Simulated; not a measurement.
# S2Zn3Cr, revPBE0: a self-consistent calculation at fixed positions

Program: an electronic-structure code (development build), plane waves with its own PAW datasets. The cell is a crystal's, with a point defect. It was generated, and needn't be a real material.

## Input

Lengths are in Å, energies in eV and positions fractional. Keys for the starting density, mixing and convergence are left out.

```yaml
crystal:
  lattice:
    - [5.393134, -0.051743, 0.111007]
    - [-2.741378, 4.712913, -0.153274]
    - [0.091072, -0.092621, 4.45304]
  atoms:
    - { symbol: S, position: [0.674256, 0.326688, 0.317222] }
    - { symbol: Zn, position: [0.360375, 0.665715, 0.692122] }
    - { symbol: Zn, position: [0.511893, 0.013271, 0.983321] }
    - { symbol: S, position: [0.998376, 0.495729, 0.001456] }
    - { symbol: Zn, position: [0.487063, 0.485191, 0.022689] }
    - { symbol: Cr, position: [0.999387, 0.004706, 0.497129], spin: 3.0 }
kpoints:
  mp_grid: { grid: [2, 2, 2], shift: [0, 0, 0] }
magnetization:
  spin_polarized: true
scf:
  occupations: { method: fermi_dirac }
hamiltonian:
  pseudopotentials: { kind: paw }
  xc: revpbe0
basis:
  ecutwfc: 420
```

## Result

The hybrid ran on the mesh above. Its free energy and density were then corrected to a 4×4×4 mesh, by adding the change that a revPBE run showed between the two meshes.

- Free energy: -15148.9817 eV per cell, -2524.8303 eV per atom (its zero depends on the PAW datasets)
- Valence electrons: 62
- k-points at the start of the run: 8
- Spin: collinear
- Total spin moment of the cell: about 4.7 μB

Electrons near each atom are the smooth valence density's integral over a sphere (radii in Å: S 1.32, Zn 1.40, Cr 1.40). The spheres may overlap, only waves up to 11 Å⁻¹ are summed, and the values aren't ionic charges. The spin moments are the program's own, from other spheres that don't overlap.

| Atom | Electrons | Spin moment, μB |
|---|---|---|
| S 1 | 5.77 | 0.00 |
| Zn 2 | 11.88 | -0.01 |
| Zn 3 | 11.87 | -0.01 |
| S 4 | 5.67 | 0.01 |
| Zn 5 | 11.60 | -0.02 |
| Cr 6 | 12.73 | 4.47 |

Long-wave Fourier components of the smooth valence density, as its integral over the cell times exp(-iG·r), in electrons:

| h k l | d, Å | Re | Im |
|---|---|---|---|
| 1 -1 0 | 4.708 | 1.47 | 6.35 |
| 0 1 0 | 4.683 | 0.31 | 2.77 |
| 1 0 0 | 4.636 | -12.8 | -4.02 |
| 0 0 1 | 4.447 | 7.29 | 5.13 |
| 1 -1 1 | 3.327 | -21.4 | -5.91 |
| 0 1 -1 | 3.293 | -1.25 | -1.96 |
| 1 0 1 | 3.233 | -13.2 | -2.71 |
| 1 0 -1 | 3.186 | -30.0 | 5.17 |
| 0 1 1 | 3.161 | -19.8 | -3.71 |
| 1 -1 -1 | 3.146 | -1.22 | 1.25 |
| 1 -2 0 | 2.723 | 5.06 | -1.12 |
| 2 -1 0 | 2.695 | 16.2 | -3.79 |
| 1 1 0 | 2.681 | 16.5 | 0.92 |
| 1 -2 1 | 2.383 | -22.8 | 5.42 |

This state isn't known to be the ground state. A hybrid can settle in a wrong state on a partly filled d or f shell, so these values are doubtful.
